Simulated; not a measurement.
# AgBi2Ce, PBE: a self-consistent calculation at fixed positions

Program: an electronic-structure code (development build), plane waves with its own PAW datasets. The cell is a known structure type with other elements put in, at an estimated volume. It was generated, and needn't be a real material.

## Input

Lengths are in Å, energies in eV and positions fractional. Keys for the starting density, mixing and convergence are left out.

```yaml
crystal:
  lattice:
    - [0.0, 3.55741, 3.55741]
    - [3.55741, 0.0, 3.55741]
    - [3.55741, 3.55741, 0.0]
  atoms:
    - { symbol: Ag, position: [0.0, 0.0, 0.0] }
    - { symbol: Bi, position: [0.25, 0.25, 0.25] }
    - { symbol: Bi, position: [0.75, 0.75, 0.75] }
    - { symbol: Ce, position: [0.5, 0.5, 0.5] }
kpoints:
  mp_grid: { grid: [5, 5, 5], shift: [0.0, 0.0, 0.0] }
magnetization:
  spin_polarized: false
scf:
  occupations: { method: fermi_dirac }
  lower_state_search: "off"
hamiltonian:
  pseudopotentials: { kind: paw }
  xc: pbe
basis:
  ecutwfc: 420
```

## Result

- Free energy: -38959.1964 eV per cell, -9739.7991 eV per atom (its zero depends on the PAW datasets)
- Energy extrapolated to zero smearing: -38959.1002 eV per cell
- Valence electrons: 61
- k-points at the start of the run: 10
- Spin: not polarised

Electrons near each atom are the smooth valence density's integral over a sphere (radii in Å: Ag 1.40, Bi 1.40, Ce 1.40). The spheres may overlap, only waves up to 11 Å⁻¹ are summed, and the values aren't ionic charges.

| Atom | Electrons |
|---|---|
| Ag 1 | 18.09 |
| Bi 2 | 13.09 |
| Bi 3 | 13.09 |
| Ce 4 | 9.60 |

Long-wave Fourier components of the smooth valence density, as the integral over the cell of the density times exp(-iG·r), in electrons:

| h k l | d, Å | Re | Im |
|---|---|---|---|
| 1 1 1 | 4.108 | 8.10 | 0.00 |
| 0 0 1 | 4.108 | 8.10 | 0.00 |
| 0 1 0 | 4.108 | 8.10 | 0.00 |
| 1 0 0 | 4.108 | 8.10 | 0.00 |
| 0 1 1 | 3.557 | 1.30 | 0.00 |
| 1 0 1 | 3.557 | 1.30 | 0.00 |
| 1 1 0 | 3.557 | 1.30 | 0.00 |
| 1 1 2 | 2.515 | 26.8 | 0.00 |
| 1 2 1 | 2.515 | 26.8 | 0.00 |
| 1 -1 0 | 2.515 | 26.8 | 0.00 |
| 2 1 1 | 2.515 | 26.8 | 0.00 |
| 0 1 -1 | 2.515 | 26.8 | 0.00 |
| 1 0 -1 | 2.515 | 26.8 | 0.00 |
| 0 1 2 | 2.145 | 7.16 | 0.00 |

This state isn't known to be the ground state. Spin polarisation was switched off, and a magnetic state may lie much lower.
